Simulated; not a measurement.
# Hg2F4, r2SCAN: a self-consistent calculation at fixed positions

Program: an electronic-structure code (development build), plane waves with its own PAW datasets. The cell is a known structure type with other elements put in, at an estimated volume. It was generated, and needn't be a real material.

## Input

Lengths are in Å, energies in eV and positions fractional. Keys for the starting density, mixing and convergence are left out.

```yaml
crystal:
  lattice:
    - [3.647434, 0.0, 0.0]
    - [0.0, 5.036303, 0.0]
    - [0.593631, 0.0, 5.060355]
  atoms:
    - { symbol: Hg, position: [0.0, 0.0, 0.0] }
    - { symbol: Hg, position: [0.5, 0.5, 0.5] }
    - { symbol: F, position: [0.9607, 0.2968, 0.2951] }
    - { symbol: F, position: [0.5393, 0.7968, 0.2049] }
    - { symbol: F, position: [0.0393, 0.7032, 0.7049] }
    - { symbol: F, position: [0.4607, 0.2032, 0.7951] }
kpoints:
  mp_grid: { grid: [5, 4, 4], shift: [0.0, 0.0, 0.0] }
magnetization:
  spin_polarized: false
scf:
  occupations: { method: methfessel_paxton, width: 0.018 }
  lower_state_search: "off"
hamiltonian:
  pseudopotentials: { kind: paw }
  xc: r2scan
basis:
  ecutwfc: 500
```

## Result

- Free energy: -30891.7823 eV per cell, -5148.6304 eV per atom (its zero depends on the PAW datasets)
- Energy extrapolated to zero smearing: -30891.7823 eV per cell
- Valence electrons: 68
- k-points at the start of the run: 33
- Spin: not polarised

Electrons near each atom are the smooth valence density's integral over a sphere (radii in Å: Hg 1.40, F 0.96). The spheres may overlap, only waves up to 11 Å⁻¹ are summed, and the values aren't ionic charges.

| Atom | Electrons |
|---|---|
| Hg 1 | 18.57 |
| Hg 2 | 18.57 |
| F 3 | 6.73 |
| F 4 | 6.73 |
| F 5 | 6.73 |
| F 6 | 6.73 |

Long-wave Fourier components of the smooth valence density, as its integral over the cell times exp(-iG·r), in electrons:

| h k l | d, Å | Re | Im |
|---|---|---|---|
| 0 1 1 | 3.570 | 30.0 | 0.00 |
| 0 1 -1 | 3.570 | 30.0 | 0.00 |
| 1 0 1 | 3.123 | 24.9 | 0.00 |
| 1 1 0 | 2.941 | 18.5 | 0.00 |
| 1 -1 0 | 2.941 | 18.5 | 0.00 |
| 1 0 -1 | 2.796 | 12.9 | 0.00 |
| 1 1 1 | 2.654 | -19.5 | 0.00 |
| 1 -1 1 | 2.654 | 19.5 | 0.00 |
| 0 0 2 | 2.530 | 4.82 | 0.00 |
| 0 2 0 | 2.518 | 5.01 | 0.00 |
| 1 1 -1 | 2.444 | 15.9 | 0.00 |
| 1 -1 -1 | 2.444 | -15.9 | 0.00 |
| 0 1 2 | 2.261 | 9.36 | 0.00 |
| 0 1 -2 | 2.261 | -9.36 | 0.00 |

This state isn't known to be the ground state.
